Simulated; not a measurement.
# Tl2Ba3Cl2F5, a composed functional: a self-consistent calculation at fixed positions

Program: an electronic-structure code (development build), plane waves with its own PAW datasets. The cell is a known structure type with other elements put in, then strained and with its atoms displaced. It was generated, and needn't be a real material.

## Input

Lengths are in Å, energies in eV and positions fractional. Keys for the starting density, mixing and convergence are left out.

```yaml
crystal:
  lattice:
    - [0.029061, 4.248934, -0.102146]
    - [4.39285, 0.029061, -0.027956]
    - [2.292471, 2.436836, -12.947561]
  atoms:
    - { symbol: Tl, position: [0.58288, 0.582377, 0.836361] }
    - { symbol: Tl, position: [0.410826, 0.41519, 0.162621] }
    - { symbol: Ba, position: [0.007733, 0.992188, 0.999531] }
    - { symbol: Ba, position: [0.169737, 0.157377, 0.674284] }
    - { symbol: Ba, position: [0.845517, 0.842992, 0.330611] }
    - { symbol: Cl, position: [0.707216, 0.732781, 0.586483] }
    - { symbol: Cl, position: [0.287763, 0.300972, 0.421721] }
    - { symbol: F, position: [0.485203, 0.487715, 0.006542] }
    - { symbol: F, position: [0.589613, 0.085483, 0.816593] }
    - { symbol: F, position: [0.086458, 0.576407, 0.816591] }
    - { symbol: F, position: [0.410714, 0.901569, 0.184255] }
    - { symbol: F, position: [0.897802, 0.411708, 0.180852] }
kpoints:
  mp_grid: { grid: [4, 4, 2], shift: [0.5, 0.5, 0.0] }
magnetization:
  spin_polarized: false
scf:
  occupations: { method: fermi_dirac, width: 0.0321 }
  lower_state_search: "off"
hamiltonian:
  pseudopotentials: { kind: paw }
  xc: { exchange: { slater: 0.13, pbe: 0.87 }, correlation: pbesol }
basis:
  ecutwfc: 420
```

## Result

- Free energy: -46801.2983 eV per cell, -3900.1082 eV per atom (its zero depends on the PAW datasets)
- Energy extrapolated to zero smearing: -46801.2902 eV per cell
- Valence electrons: 105
- k-points at the start of the run: 16
- Spin: not polarised

Electrons near each atom are the smooth valence density's integral over a sphere (radii in Å: Tl 1.40, Ba 1.40, Cl 1.28, F 0.96). The spheres may overlap, only waves up to 11 Å⁻¹ are summed, and the values aren't ionic charges.

| Atom | Electrons |
|---|---|
| Tl 1 | 11.68 |
| Tl 2 | 11.77 |
| Ba 3 | 7.39 |
| Ba 4 | 7.36 |
| Ba 5 | 7.34 |
| Cl 6 | 6.22 |
| Cl 7 | 6.22 |
| F 8 | 6.77 |
| F 9 | 6.74 |
| F 10 | 6.77 |
| F 11 | 6.74 |
| F 12 | 6.76 |

Long-wave Fourier components of the smooth valence density, as its integral over the cell times exp(-iG·r), in electrons:

| h k l | d, Å | Re | Im |
|---|---|---|---|
| 0 0 1 | 12.871 | 19.9 | 0.24 |
| 0 0 2 | 6.436 | -16.0 | -0.72 |
| 0 1 1 | 4.338 | -14.4 | 0.17 |
| 0 1 0 | 4.321 | -13.2 | -0.12 |
| 0 0 3 | 4.290 | -19.7 | -1.53 |
| 1 0 1 | 4.221 | -14.0 | -0.63 |
| 1 0 0 | 4.157 | -13.6 | -1.00 |
| 0 1 2 | 3.929 | -4.54 | -0.42 |
| 0 1 -1 | 3.891 | -5.85 | -1.19 |
| 1 0 2 | 3.878 | -4.77 | 0.14 |
| 1 0 -1 | 3.736 | -4.64 | -0.55 |
| 0 1 3 | 3.362 | 7.46 | 2.31 |
| 1 0 3 | 3.354 | 7.16 | -0.40 |
| 0 1 -2 | 3.321 | 6.70 | -0.42 |

This state isn't known to be the ground state.
